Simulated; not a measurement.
# YSb, PBE: a self-consistent calculation at fixed positions

Program: an electronic-structure code (development build), plane waves with its own PAW datasets. The cell is a known structure type with other elements put in, at an estimated volume. It was generated, and needn't be a real material.

## Input

Lengths are in Å, energies in eV and positions fractional. Keys for the starting density, mixing and convergence are left out.

```yaml
crystal:
  lattice:
    - [0.0, 3.015353, 3.015353]
    - [3.015353, 0.0, 3.015353]
    - [3.015353, 3.015353, 0.0]
  atoms:
    - { symbol: "Y", position: [0.0, 0.0, 0.0] }
    - { symbol: Sb, position: [0.5, 0.5, 0.5] }
kpoints:
  mp_grid: { grid: [5, 5, 5], shift: [0.0, 0.0, 0.0] }
magnetization:
  spin_polarized: false
scf:
  occupations: { method: fermi_dirac }
  lower_state_search: "off"
hamiltonian:
  pseudopotentials: { kind: paw }
  xc: pbe
basis:
  ecutwfc: 420
```

## Result

- Free energy: -10335.4274 eV per cell, -5167.7137 eV per atom (its zero depends on the PAW datasets)
- Energy extrapolated to zero smearing: -10335.4203 eV per cell
- Valence electrons: 26
- k-points at the start of the run: 10
- Spin: not polarised

Electrons near each atom are the smooth valence density's integral over a sphere (radii in Å: Y 1.40, Sb 1.40). The spheres may overlap, only waves up to 11 Å⁻¹ are summed, and the values aren't ionic charges.

| Atom | Electrons |
|---|---|
| Y 1 | 8.90 |
| Sb 2 | 13.38 |

Long-wave Fourier components of the smooth valence density, as its integral over the cell times exp(-iG·r), in electrons:

| h k l | d, Å | Re | Im |
|---|---|---|---|
| 0 0 1 | 3.482 | -3.93 | 0.00 |
| 0 1 0 | 3.482 | -3.93 | 0.00 |
| 1 0 0 | 3.482 | -3.93 | 0.00 |
| 1 1 1 | 3.482 | -3.93 | 0.00 |
| 0 1 1 | 3.015 | 14.2 | 0.00 |
| 1 0 1 | 3.015 | 14.2 | 0.00 |
| 1 1 0 | 3.015 | 14.2 | 0.00 |
| 0 1 -1 | 2.132 | 9.49 | 0.00 |
| 1 0 -1 | 2.132 | 9.49 | 0.00 |
| 1 1 2 | 2.132 | 9.49 | 0.00 |
| 1 2 1 | 2.132 | 9.49 | 0.00 |
| 1 -1 0 | 2.132 | 9.49 | 0.00 |
| 2 1 1 | 2.132 | 9.49 | 0.00 |
| 0 1 2 | 1.818 | -2.79 | 0.00 |

This state isn't known to be the ground state.
